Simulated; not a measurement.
# IrSi, a composed functional: a self-consistent calculation at fixed positions

Program: an electronic-structure code (development build), plane waves with its own PAW datasets. The cell is a known structure type with other elements put in, then strained and with its atoms displaced. It was generated, and needn't be a real material.

## Input

Lengths are in Å, energies in eV and positions fractional. Keys for the starting density, mixing and convergence are left out.

```yaml
crystal:
  lattice:
    - [2.918129, 0.015041, 0.010066]
    - [0.015041, 2.996373, -0.026503]
    - [0.010066, -0.026503, 2.845862]
  atoms:
    - { symbol: Ir, position: [0.417281, 0.457308, 0.487163] }
    - { symbol: Si, position: [0.941619, 0.012206, 0.990421] }
kpoints:
  mp_grid: { grid: [4, 4, 5], shift: [0, 0, 0] }
magnetization:
  spin_polarized: false
scf:
  occupations: { method: fermi_dirac, width: 0.0111 }
hamiltonian:
  pseudopotentials: { kind: paw }
  xc:
    exchange: pbe
    correlation: pbe
    exx: { coeff: 0.419, omega: 0.231 }
basis:
  ecutwfc: 420
```

## Result

The hybrid ran on the mesh above. Its free energy and density were then corrected to a 6×6×6 mesh, by adding the change that a PBE run showed between the two meshes.

- Free energy: -12575.4770 eV per cell, -6287.7385 eV per atom (its zero depends on the PAW datasets)
- Valence electrons: 21
- k-points at the start of the run: 42
- Spin: not polarised

Electrons near each atom are the smooth valence density's integral over a sphere (radii in Å: Ir 1.40, Si 1.40). The spheres may overlap, only waves up to 11 Å⁻¹ are summed, and the values aren't ionic charges.

| Atom | Electrons |
|---|---|
| Ir 1 | 16.55 |
| Si 2 | 4.10 |

Long-wave Fourier components of the smooth valence density, as the integral over the cell of the density times exp(-iG·r), in electrons:

| h k l | d, Å | Re | Im |
|---|---|---|---|
| 0 1 0 | 2.996 | -8.58 | -2.78 |
| 1 0 0 | 2.918 | -7.53 | -4.51 |
| 0 0 1 | 2.845 | -8.60 | -0.72 |
| 1 1 0 | 2.101 | 4.40 | 4.37 |
| 0 1 -1 | 2.082 | 6.08 | 1.14 |
| 1 -1 0 | 2.080 | 5.89 | 1.52 |
| 0 1 1 | 2.045 | 5.58 | 2.03 |
| 1 0 1 | 2.045 | 4.93 | 3.37 |
| 1 0 -1 | 2.030 | 5.32 | 2.50 |
| 1 1 -1 | 1.696 | -3.18 | -2.62 |
| 1 -1 1 | 1.693 | -3.89 | -1.37 |
| 1 1 1 | 1.684 | -2.69 | -3.04 |
| 1 -1 -1 | 1.665 | -3.91 | -0.71 |
| 0 2 0 | 1.498 | 2.14 | 1.41 |

This state isn't known to be the ground state.
